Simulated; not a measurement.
# Au2O6Rb4, PBEsol with spin-orbit coupling: a self-consistent calculation at fixed positions

Program: an electronic-structure code (development build), plane waves with its own PAW datasets. The cell is a known structure type with other elements put in, then strained and with its atoms displaced. It was generated, and needn't be a real material.

## Input

Lengths are in Å, energies in eV and positions fractional. Keys for the starting density, mixing and convergence are left out.

```yaml
crystal:
  lattice:
    - [5.379104, 3.874493, 0.005066]
    - [5.266809, -3.712089, 0.059793]
    - [-0.035972, 0.043897, -5.856791]
  atoms:
    - { symbol: Au, position: [0.084996, 0.911424, 0.745264] }
    - { symbol: Au, position: [0.911597, 0.081017, 0.251639] }
    - { symbol: O, position: [0.119371, 0.131709, 0.984666] }
    - { symbol: O, position: [0.883257, 0.881115, 0.489232] }
    - { symbol: O, position: [0.87597, 0.878406, 0.00679] }
    - { symbol: O, position: [0.124379, 0.121409, 0.496093] }
    - { symbol: O, position: [0.387475, 0.614689, 0.79502] }
    - { symbol: O, position: [0.601678, 0.387752, 0.308528] }
    - { symbol: Rb, position: [0.469981, 0.190613, 0.744798] }
    - { symbol: Rb, position: [0.516975, 0.819839, 0.263515] }
    - { symbol: Rb, position: [0.792384, 0.5188, 0.755524] }
    - { symbol: Rb, position: [0.185029, 0.495398, 0.238727] }
kpoints:
  mp_grid: { grid: [3, 3, 3], shift: [0.5, 0.0, 0.5] }
magnetization:
  noncollinear: true
  spin_orbit: true
scf:
  occupations: { method: fermi_dirac, width: 0.0145 }
hamiltonian:
  pseudopotentials: { kind: paw_fr }
  xc: pbesol
basis:
  ecutwfc: 420
```

## Result

- Free energy: -42313.8641 eV per cell, -3526.1553 eV per atom (its zero depends on the PAW datasets)
- Energy extrapolated to zero smearing: -42313.8592 eV per cell
- Valence electrons: 110
- k-points at the start of the run: 14
- Spin: spinor wavefunctions, with every site's spin moment under 0.01 μB

Electrons near each atom are the smooth valence density's integral over a sphere (radii in Å: Au 1.40, O 0.95, Rb 1.40). The spheres may overlap, only waves up to 11 Å⁻¹ are summed, and the values aren't ionic charges.

| Atom | Electrons |
|---|---|
| Au 1 | 17.95 |
| Au 2 | 18.06 |
| O 3 | 5.51 |
| O 4 | 5.59 |
| O 5 | 5.56 |
| O 6 | 5.53 |
| O 7 | 5.42 |
| O 8 | 5.40 |
| Rb 9 | 7.49 |
| Rb 10 | 7.48 |
| Rb 11 | 7.49 |
| Rb 12 | 7.48 |

Long-wave Fourier components of the smooth valence density, as its integral over the cell times exp(-iG·r), in electrons:

| h k l | d, Å | Re | Im |
|---|---|---|---|
| 1 0 0 | 6.266 | 26.3 | -0.35 |
| 0 1 0 | 6.090 | 27.2 | 0.84 |
| 0 0 1 | 5.856 | -1.20 | -0.03 |
| 1 1 0 | 5.321 | 31.4 | 1.15 |
| 1 0 1 | 4.289 | 13.5 | -2.49 |
| 1 0 -1 | 4.268 | -11.9 | -1.29 |
| 0 1 -1 | 4.262 | 9.45 | 2.60 |
| 0 1 1 | 4.181 | -12.1 | 0.80 |
| 1 1 -1 | 3.963 | -3.77 | 0.03 |
| 1 1 1 | 3.914 | 1.02 | 0.60 |
| 1 -1 0 | 3.792 | 29.4 | -0.33 |
| 2 1 0 | 3.251 | 13.3 | 1.75 |
| 1 -1 1 | 3.205 | 29.3 | 4.54 |
| 1 2 0 | 3.176 | 10.8 | 1.44 |

A later search on this cell and these settings reached a state 11 meV per atom lower, so the state above isn't the ground state.
